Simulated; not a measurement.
# Mn8Se4, PBE: a self-consistent calculation at fixed positions

Program: an electronic-structure code (development build), plane waves with its own PAW datasets. The cell is a known structure type with other elements put in, then strained and with its atoms displaced. It was generated, and needn't be a real material.

## Input

Lengths are in Å, energies in eV and positions fractional. Keys for the starting density, mixing and convergence are left out.

```yaml
crystal:
  lattice:
    - [5.455578, 0.032972, -0.015458]
    - [-2.699234, 4.637043, 0.015056]
    - [-0.02515, 0.013767, 8.745995]
  atoms:
    - { symbol: Mn, position: [0.827329, 0.6558, 0.251713] }
    - { symbol: Mn, position: [0.170137, 0.838735, 0.752564] }
    - { symbol: Mn, position: [0.33164, 0.155292, 0.252202] }
    - { symbol: Mn, position: [0.167703, 0.350697, 0.749115] }
    - { symbol: Mn, position: [0.831965, 0.168499, 0.246193] }
    - { symbol: Mn, position: [0.662217, 0.830555, 0.749024] }
    - { symbol: Mn, position: [0.999202, 0.005887, 0.002161] }
    - { symbol: Mn, position: [0.993556, 0.001784, 0.502545] }
    - { symbol: Se, position: [0.340681, 0.669828, 0.054566] }
    - { symbol: Se, position: [0.667499, 0.336654, 0.565202] }
    - { symbol: Se, position: [0.345551, 0.65806, 0.44987] }
    - { symbol: Se, position: [0.670295, 0.337463, 0.945012] }
kpoints:
  mp_grid: { grid: [4, 4, 2], shift: [0.5, 0.0, 0.0] }
magnetization:
  spin_polarized: false
scf:
  occupations: { method: fermi_dirac }
  lower_state_search: "off"
hamiltonian:
  pseudopotentials: { kind: paw }
  xc: pbe
basis:
  ecutwfc: 420
```

## Result

- Free energy: -53052.7987 eV per cell, -4421.0666 eV per atom (its zero depends on the PAW datasets)
- Energy extrapolated to zero smearing: -53052.2819 eV per cell
- Valence electrons: 184
- k-points at the start of the run: 16
- Spin: not polarised

Electrons near each atom are the smooth valence density's integral over a sphere (radii in Å: Mn 1.40, Se 1.40). The spheres may overlap, only waves up to 11 Å⁻¹ are summed, and the values aren't ionic charges.

| Atom | Electrons |
|---|---|
| Mn 1 | 14.16 |
| Mn 2 | 14.17 |
| Mn 3 | 14.14 |
| Mn 4 | 14.18 |
| Mn 5 | 14.17 |
| Mn 6 | 14.17 |
| Mn 7 | 14.18 |
| Mn 8 | 14.17 |
| Se 9 | 14.65 |
| Se 10 | 14.65 |
| Se 11 | 14.65 |
| Se 12 | 14.65 |

Long-wave Fourier components of the smooth valence density, as its integral over the cell times exp(-iG·r), in electrons:

| h k l | d, Å | Re | Im |
|---|---|---|---|
| 0 0 1 | 8.746 | 0.27 | 1.41 |
| 1 0 0 | 4.731 | 9.34 | 1.49 |
| 1 -1 0 | 4.681 | 11.1 | 1.91 |
| 0 1 0 | 4.653 | 9.37 | 0.06 |
| 0 0 2 | 4.373 | -10.0 | -2.41 |
| 1 0 -1 | 4.167 | -5.82 | 0.17 |
| 1 0 1 | 4.156 | 7.17 | -0.30 |
| 1 -1 -1 | 4.139 | 4.83 | 0.20 |
| 1 -1 1 | 4.116 | -8.41 | -1.67 |
| 0 1 1 | 4.114 | -5.73 | -1.73 |
| 0 1 -1 | 4.103 | 7.39 | 1.23 |
| 1 0 -2 | 3.217 | -7.45 | 0.09 |
| 1 -1 -2 | 3.206 | -3.69 | 2.03 |
| 1 0 2 | 3.206 | -5.13 | 0.03 |

This state isn't known to be the ground state.
